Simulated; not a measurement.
# ThBa2Cu2S5, a composed functional: a self-consistent calculation at fixed positions

Program: an electronic-structure code (development build), plane waves with its own PAW datasets. The cell is strained, with displaced atoms. It was generated, and needn't be a real material.

## Input

Lengths are in Å, energies in eV and positions fractional. Keys for the starting density, mixing and convergence are left out.

```yaml
crystal:
  lattice:
    - [0.0291, 4.269541, -0.016798]
    - [7.029355, -2.086829, -0.016207]
    - [-2.755446, 2.150056, -8.446615]
  atoms:
    - { symbol: Th, position: [0.002932, 0.007975, 0.983211] }
    - { symbol: Ba, position: [0.108152, 0.638094, 0.311919] }
    - { symbol: Ba, position: [0.778321, 0.285337, 0.729022] }
    - { symbol: Cu, position: [0.562905, 0.804525, 0.725072] }
    - { symbol: Cu, position: [0.543586, 0.13944, 0.249499] }
    - { symbol: S, position: [0.139957, 0.018476, 0.684737] }
    - { symbol: S, position: [0.846915, 0.041262, 0.340349] }
    - { symbol: S, position: [0.409014, 0.737876, 0.953476] }
    - { symbol: S, position: [0.620264, 0.338226, 0.119994] }
    - { symbol: S, position: [0.599213, 0.527962, 0.469577] }
kpoints:
  mp_grid: { grid: [5, 3, 2], shift: [0.0, 0.0, 0.5] }
magnetization:
  spin_polarized: false
scf:
  occupations: { method: fermi_dirac }
  lower_state_search: "off"
hamiltonian:
  pseudopotentials: { kind: paw }
  xc: { exchange: { rpw86: 0.19, pbe: 0.81 }, correlation: lda }
basis:
  ecutwfc: 420
```

## Result

- Free energy: -43351.3780 eV per cell, -4335.1378 eV per atom (its zero depends on the PAW datasets)
- Energy extrapolated to zero smearing: -43351.3752 eV per cell
- Valence electrons: 100
- k-points at the start of the run: 15
- Spin: not polarised

Electrons near each atom are the smooth valence density's integral over a sphere (radii in Å: Th 1.40, Ba 1.40, Cu 1.40, S 1.32). The spheres may overlap, only waves up to 11 Å⁻¹ are summed, and the values aren't ionic charges.

| Atom | Electrons |
|---|---|
| Th 1 | 8.57 |
| Ba 2 | 7.57 |
| Ba 3 | 7.43 |
| Cu 4 | 18.52 |
| Cu 5 | 18.98 |
| S 6 | 5.53 |
| S 7 | 5.47 |
| S 8 | 5.48 |
| S 9 | 5.54 |
| S 10 | 5.52 |

Long-wave Fourier components of the smooth valence density, as the integral over the cell of the density times exp(-iG·r), in electrons:

| h k l | d, Å | Re | Im |
|---|---|---|---|
| 0 0 1 | 8.448 | 1.48 | -1.59 |
| 0 1 0 | 6.700 | 21.8 | 0.79 |
| 0 1 -1 | 6.276 | 30.3 | -4.05 |
| 0 1 1 | 4.603 | -16.2 | -1.78 |
| 0 0 2 | 4.224 | -32.0 | -0.86 |
| 0 1 -2 | 4.206 | -9.50 | 5.75 |
| 1 0 0 | 4.052 | -24.1 | 15.6 |
| 1 -1 1 | 4.031 | -23.4 | 14.6 |
| 1 0 1 | 3.895 | 0.79 | -2.67 |
| 1 -1 0 | 3.851 | -11.6 | 5.01 |
| 0 2 -1 | 3.507 | 26.8 | 15.3 |
| 1 -1 2 | 3.457 | 19.5 | -4.70 |
| 1 0 -1 | 3.452 | 3.22 | -3.53 |
| 0 2 0 | 3.350 | -9.83 | -9.30 |

This state isn't known to be the ground state.
